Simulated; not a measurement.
# NdPd, BLYP +U: a self-consistent calculation at fixed positions

Program: an electronic-structure code (development build), plane waves with its own PAW datasets. The cell is a known structure type with other elements put in, then strained and with its atoms displaced. It was generated, and needn't be a real material.

## Input

Lengths are in Å, energies in eV and positions fractional. Keys for the starting density, mixing and convergence are left out.

```yaml
crystal:
  lattice:
    - [3.542098, 0.088407, -0.098152]
    - [0.088407, 3.60486, 0.068884]
    - [-0.098152, 0.068884, 3.572151]
  atoms:
    - { symbol: Nd, position: [0.982451, 0.035592, 0.012867], spin: 3, spin_axis: [-0.02746, 0.01927, 0.99944] }
    - { symbol: Pd, position: [0.499976, 0.484124, 0.508101], spin: -1, spin_axis: [-0.02746, 0.01927, 0.99944] }
kpoints:
  mp_grid: { grid: [5, 5, 5], shift: [0.0, 0.0, 0.5] }
magnetization:
  noncollinear: true
  spin_orbit: false
scf:
  occupations: { method: fermi_dirac }
hamiltonian:
  pseudopotentials: { kind: paw }
  xc: blyp
  hubbard:
    projectors: all-electron-ortho-atomic
    sites:
      - { species: Nd, l: f, u_eff: 6.23 }
      - { species: Pd, l: d, u_eff: 2.28 }
basis:
  ecutwfc: 420
```

## Result

- Free energy: -14338.7271 eV per cell, -7169.3636 eV per atom (its zero depends on the PAW datasets)
- Energy extrapolated to zero smearing: -14338.6971 eV per cell
- Valence electrons: 32
- k-points at the start of the run: 125
- Spin: spinor wavefunctions
- Total spin moment of the cell: about (-0.1, 0.1, 3.3) μB

Electrons near each atom are the smooth valence density's integral over a sphere (radii in Å: Nd 1.40, Pd 1.40). The spheres may overlap, only waves up to 11 Å⁻¹ are summed, and the values aren't ionic charges. The spin moments are the program's own, under a smooth weight round each atom that overlaps its neighbours', so an atom can show some of a neighbour's spin and they needn't add up to the total.

| Atom | Electrons | Spin moment (x, y, z), μB |
|---|---|---|
| Nd 1 | 11.53 | -0.08, 0.06, 2.89 |
| Pd 2 | 17.43 | 0.00, 0.00, 0.02 |

Eigenvalues of the Hubbard occupation matrices (spin and orbital together):

- Nd 1 4f: 0.00 0.00 0.00 0.00 0.01 0.01 0.01 0.01 0.01 0.01 0.01 1.00 1.00 1.00
- Pd 2 4d: 0.93 0.93 0.93 0.93 0.94 0.94 0.94 0.94 0.95 0.95

Long-wave Fourier components of the smooth valence density, as its integral over the cell times exp(-iG·r), in electrons:

| h k l | d, Å | Re | Im |
|---|---|---|---|
| 0 1 0 | 3.599 | -5.51 | -3.10 |
| 0 0 1 | 3.566 | -5.39 | 0.04 |
| 1 0 0 | 3.535 | -5.44 | 0.86 |
| 1 1 0 | 2.589 | 15.4 | 0.43 |
| 0 1 1 | 2.586 | 15.2 | -1.07 |
| 1 0 -1 | 2.584 | 15.4 | 1.52 |
| 0 1 -1 | 2.483 | 14.6 | 0.78 |
| 1 -1 0 | 2.460 | 14.2 | 0.61 |
| 1 0 1 | 2.442 | 14.4 | -0.36 |
| 1 1 -1 | 2.107 | -4.22 | -1.31 |
| 1 -1 -1 | 2.091 | -4.56 | 1.82 |
| 1 1 1 | 2.083 | -4.33 | -1.06 |
| 1 -1 1 | 1.964 | -4.11 | 1.83 |
| 0 2 0 | 1.800 | 8.09 | 0.28 |

This state isn't known to be the ground state. An open f shell has many self-consistent states, and a run often ends in a higher one.
